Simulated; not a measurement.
# Sc2N4H8, PBE: a self-consistent calculation at fixed positions

Program: an electronic-structure code (development build), plane waves with its own PAW datasets. The cell is a known structure type with other elements put in, then strained and with its atoms displaced. It was generated, and needn't be a real material.

## Input

Lengths are in Å, energies in eV and positions fractional. Keys for the starting density, mixing and convergence are left out.

```yaml
crystal:
  lattice:
    - [0.016314, 4.991892, 0.044999]
    - [5.013267, 0.016314, -0.033279]
    - [2.548094, 2.459071, -5.100424]
  atoms:
    - { symbol: Sc, position: [0.994535, 0.97806, 0.006844] }
    - { symbol: Sc, position: [0.761289, 0.262035, 0.496986] }
    - { symbol: "N", position: [0.233999, 0.238027, 0.521968] }
    - { symbol: "N", position: [0.987636, 0.473287, 0.020455] }
    - { symbol: "N", position: [0.495397, 0.014005, 0.989118] }
    - { symbol: "N", position: [0.772379, 0.760198, 0.468927] }
    - { symbol: H, position: [0.849454, 0.712295, 0.596424] }
    - { symbol: H, position: [0.433004, 0.798468, 0.100537] }
    - { symbol: H, position: [0.528321, 0.683955, 0.600951] }
    - { symbol: H, position: [0.453611, 0.096582, 0.112351] }
    - { symbol: H, position: [0.89897, 0.557727, 0.903506] }
    - { symbol: H, position: [0.307435, 0.147911, 0.396737] }
    - { symbol: H, position: [0.212467, 0.561044, 0.894733] }
    - { symbol: H, position: [0.284883, 0.460424, 0.398556] }
kpoints:
  mp_grid: { grid: [4, 4, 4], shift: [0.5, 0.5, 0.5] }
magnetization:
  spin_polarized: false
scf:
  occupations: { method: fermi_dirac }
  lower_state_search: "off"
hamiltonian:
  pseudopotentials: { kind: paw }
  xc: pbe
basis:
  ecutwfc: 420
```

## Result

- Free energy: -5939.8830 eV per cell, -424.2774 eV per atom (its zero depends on the PAW datasets)
- Energy extrapolated to zero smearing: -5939.8070 eV per cell
- Valence electrons: 50
- k-points at the start of the run: 32
- Spin: not polarised

Electrons near each atom are the smooth valence density's integral over a sphere (radii in Å: Sc 1.40, N 1.02, H 0.66). The spheres may overlap, only waves up to 11 Å⁻¹ are summed, and the values aren't ionic charges.

| Atom | Electrons |
|---|---|
| Sc 1 | 9.44 |
| Sc 2 | 9.43 |
| N 3 | 5.26 |
| N 4 | 5.29 |
| N 5 | 5.33 |
| N 6 | 5.22 |
| H 7 | 1.10 |
| H 8 | 1.05 |
| H 9 | 0.80 |
| H 10 | 1.07 |
| H 11 | 1.12 |
| H 12 | 1.00 |
| H 13 | 0.92 |
| H 14 | 0.98 |

Long-wave Fourier components of the smooth valence density, as its integral over the cell times exp(-iG·r), in electrons:

| h k l | d, Å | Re | Im |
|---|---|---|---|
| 0 0 1 | 5.105 | 0.06 | -1.13 |
| 0 1 1 | 4.524 | 8.31 | 7.57 |
| 1 0 0 | 4.516 | 8.60 | 7.28 |
| 0 1 0 | 4.476 | 6.94 | -6.81 |
| 1 0 1 | 4.453 | 6.98 | -7.69 |
| 1 1 1 | 3.549 | -0.01 | 1.58 |
| 1 -1 0 | 3.525 | -0.17 | -1.04 |
| 1 -1 -1 | 2.931 | -3.19 | -0.61 |
| 1 1 0 | 2.919 | -3.21 | -0.30 |
| 1 1 2 | 2.909 | -3.39 | -0.83 |
| 1 -1 1 | 2.872 | -3.38 | -0.60 |
| 1 0 -1 | 2.836 | 4.59 | -5.67 |
| 0 1 2 | 2.833 | 5.06 | -6.42 |
| 0 1 -1 | 2.799 | 6.13 | 6.71 |

This state isn't known to be the ground state.
